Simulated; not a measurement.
# Sc4Sn8, RPBE: a self-consistent calculation at fixed positions

Program: an electronic-structure code (development build), plane waves with its own PAW datasets. The cell is a slab in vacuum. It was generated, and needn't be a real material.

## Input

Lengths are in Å, energies in eV and positions fractional. Keys for the starting density, mixing and convergence are left out.

```yaml
crystal:
  lattice:
    - [4.20682, 0.0, 0.0]
    - [0.149536, 4.243493, 0.0]
    - [0.0, 0.0, 30.30093443]
  atoms:
    - { symbol: Sc, position: [0.657055, 0.463212, 0.45981649] }
    - { symbol: Sc, position: [0.677181, 0.033281, 0.7194806] }
    - { symbol: Sc, position: [0.681954, 0.979935, 0.37330463] }
    - { symbol: Sc, position: [0.22617, 0.026864, 0.61563357] }
    - { symbol: Sn, position: [0.738805, 0.497412, 0.62824577] }
    - { symbol: Sn, position: [0.164804, 0.386288, 0.38251952] }
    - { symbol: Sn, position: [0.222613, 0.508389, 0.70536215] }
    - { symbol: Sn, position: [0.226143, 0.939822, 0.44131181] }
    - { symbol: Sn, position: [0.720911, 0.452771, 0.2807686] }
    - { symbol: Sn, position: [0.68957, 0.023311, 0.54029076] }
    - { symbol: Sn, position: [0.18715, 0.426385, 0.53877033] }
    - { symbol: Sn, position: [0.14301, 0.937718, 0.2805194] }
kpoints:
  mp_grid: { grid: [4, 4, 1], shift: [0.5, 0.5, 0.0] }
magnetization:
  spin_polarized: false
scf:
  occupations: { method: fermi_dirac }
  lower_state_search: "off"
hamiltonian:
  pseudopotentials: { kind: paw }
  xc: rpbe
efield:
  axis: 3
  dipole_correction: true
  amplitude: -0.242
basis:
  ecutwfc: 420
```

## Result

- Free energy: -56823.9280 eV per cell, -4735.3273 eV per atom (its zero depends on the PAW datasets)
- Energy extrapolated to zero smearing: -56823.8167 eV per cell
- Valence electrons: 156
- k-points at the start of the run: 8
- Spin: not polarised

Electrons near each atom are the smooth valence density's integral over a sphere (radii in Å: Sc 1.40, Sn 1.40). The spheres may overlap, only waves up to 11 Å⁻¹ are summed, and the values aren't ionic charges.

| Atom | Electrons |
|---|---|
| Sc 1 | 9.57 |
| Sc 2 | 9.38 |
| Sc 3 | 9.62 |
| Sc 4 | 9.55 |
| Sn 5 | 12.30 |
| Sn 6 | 12.49 |
| Sn 7 | 12.33 |
| Sn 8 | 12.53 |
| Sn 9 | 12.22 |
| Sn 10 | 12.40 |
| Sn 11 | 12.39 |
| Sn 12 | 12.22 |

Long-wave Fourier components of the smooth valence density, as the integral over the cell of the density times exp(-iG·r), in electrons:

| h k l | d, Å | Re | Im |
|---|---|---|---|
| 0 0 1 | 30.301 | -97.5 | -3.95 |
| 0 0 2 | 15.150 | -1.53 | 0.32 |
| 0 0 3 | 10.100 | 28.4 | 3.19 |
| 0 0 4 | 7.575 | 6.43 | 1.22 |
| 0 0 5 | 6.060 | -14.2 | -4.59 |
| 0 0 6 | 5.050 | -20.0 | -3.57 |
| 0 0 7 | 4.329 | 30.0 | 14.8 |
| 0 1 0 | 4.244 | -2.56 | -11.7 |
| 1 0 0 | 4.204 | 2.51 | -3.85 |
| 0 1 1 | 4.202 | 2.07 | 3.64 |
| 0 1 -1 | 4.202 | -1.03 | 15.6 |
| 1 0 1 | 4.164 | 0.01 | -2.20 |
| 1 0 -1 | 4.164 | 0.17 | 10.8 |
| 0 1 2 | 4.086 | 2.56 | 2.26 |

This state isn't known to be the ground state.
